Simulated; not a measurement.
# InAg2Tm, PBE: a self-consistent calculation at fixed positions

Program: an electronic-structure code (development build), plane waves with its own PAW datasets. The cell is strained, with displaced atoms. It was generated, and needn't be a real material.

## Input

Lengths are in Å, energies in eV and positions fractional. Keys for the starting density, mixing and convergence are left out.

```yaml
crystal:
  lattice:
    - [0.00288, 3.425802, 3.413824]
    - [3.399831, 0.025811, 3.390893]
    - [3.410089, 3.413129, 0.015553]
  atoms:
    - { symbol: In, position: [0.99904, 0.993663, 0.000736] }
    - { symbol: Ag, position: [0.211102, 0.272593, 0.236885] }
    - { symbol: Ag, position: [0.764094, 0.711843, 0.78706] }
    - { symbol: Tm, position: [0.473572, 0.495088, 0.534584] }
kpoints:
  mp_grid: { grid: [5, 5, 5], shift: [0.5, 0.0, 0.0] }
magnetization:
  spin_polarized: false
scf:
  occupations: { method: fermi_dirac }
  lower_state_search: "off"
hamiltonian:
  pseudopotentials: { kind: paw }
  xc: pbe
basis:
  ecutwfc: 420
```

## Result

- Free energy: -33691.2516 eV per cell, -8422.8129 eV per atom (its zero depends on the PAW datasets)
- Energy extrapolated to zero smearing: -33691.0418 eV per cell
- Valence electrons: 74
- k-points at the start of the run: 63
- Spin: not polarised

Electrons near each atom are the smooth valence density's integral over a sphere (radii in Å: In 1.40, Ag 1.40, Tm 1.40). The spheres may overlap, only waves up to 11 Å⁻¹ are summed, and the values aren't ionic charges.

| Atom | Electrons |
|---|---|
| In 1 | 11.56 |
| Ag 2 | 18.20 |
| Ag 3 | 18.18 |
| Tm 4 | 21.03 |

Long-wave Fourier components of the smooth valence density, as its integral over the cell times exp(-iG·r), in electrons:

| h k l | d, Å | Re | Im |
|---|---|---|---|
| 1 1 1 | 3.945 | -12.7 | 0.55 |
| 1 0 0 | 3.940 | -3.61 | -2.55 |
| 0 0 1 | 3.921 | -3.68 | 3.50 |
| 0 1 0 | 3.905 | -14.3 | -0.46 |
| 1 0 1 | 3.406 | -0.78 | -0.93 |
| 0 1 1 | 3.404 | -2.47 | -2.12 |
| 1 1 0 | 3.394 | -2.30 | 0.22 |
| 2 1 1 | 2.418 | 39.3 | 4.85 |
| 1 1 2 | 2.412 | 39.2 | -3.47 |
| 1 0 -1 | 2.406 | 39.2 | 8.31 |
| 1 -1 0 | 2.403 | 38.9 | 2.20 |
| 1 2 1 | 2.401 | 40.2 | 2.70 |
| 0 1 -1 | 2.391 | 38.3 | 6.00 |
| 2 1 2 | 2.062 | 0.61 | 1.49 |

This state isn't known to be the ground state.
